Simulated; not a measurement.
# NTh, HSE06: a self-consistent calculation at fixed positions

Program: an electronic-structure code (development build), plane waves with its own PAW datasets. The cell is strained, with displaced atoms. It was generated, and needn't be a real material.

## Input

Lengths are in Å, energies in eV and positions fractional. Keys for the starting density, mixing and convergence are left out.

```yaml
crystal:
  lattice:
    - [0.023252, 2.583911, 2.605803]
    - [2.57689, 0.008574, 2.620481]
    - [2.572649, 2.594348, 0.012815]
  atoms:
    - { symbol: "N", position: [0.511146, 0.480881, 0.594209] }
    - { symbol: Th, position: [0.023543, 0.028861, 0.908166] }
kpoints:
  mp_grid: { grid: [4, 4, 4], shift: [0, 0, 0] }
magnetization:
  spin_polarized: false
scf:
  occupations: { method: fermi_dirac }
hamiltonian:
  pseudopotentials: { kind: paw }
  xc: hse06
basis:
  ecutwfc: 420
```

## Result

The hybrid ran on the mesh above. Its free energy and density were then corrected to a 6×6×6 mesh, by adding the change that a PBE run showed between the two meshes.

- Free energy: -13621.9151 eV per cell, -6810.9575 eV per atom (its zero depends on the PAW datasets)
- Valence electrons: 17
- k-points at the start of the run: 36
- Spin: not polarised

Electrons near each atom are the smooth valence density's integral over a sphere (radii in Å: N 1.02, Th 1.40). The spheres may overlap, only waves up to 11 Å⁻¹ are summed, and the values aren't ionic charges.

| Atom | Electrons |
|---|---|
| N 1 | 5.02 |
| Th 2 | 8.82 |

Long-wave Fourier components of the smooth valence density, as its integral over the cell times exp(-iG·r), in electrons:

| h k l | d, Å | Re | Im |
|---|---|---|---|
| 1 1 1 | 3.002 | 0.74 | 2.81 |
| 0 1 0 | 2.988 | 0.28 | -1.13 |
| 0 0 1 | 2.982 | 0.29 | 4.06 |
| 1 0 0 | 2.966 | 0.24 | -0.30 |
| 1 1 0 | 2.607 | 5.68 | -0.72 |
| 1 0 1 | 2.585 | 4.87 | -0.78 |
| 0 1 1 | 2.563 | 5.15 | -0.39 |
| 1 2 1 | 1.837 | 2.17 | -0.70 |
| 0 1 -1 | 1.836 | 1.73 | 0.79 |
| 2 1 1 | 1.835 | 1.96 | -0.97 |
| 1 1 2 | 1.827 | 1.06 | -1.20 |
| 1 0 -1 | 1.818 | 1.88 | 0.54 |
| 1 -1 0 | 1.813 | 2.09 | -0.30 |
| 2 2 1 | 1.574 | -1.07 | 0.56 |

This state isn't known to be the ground state.
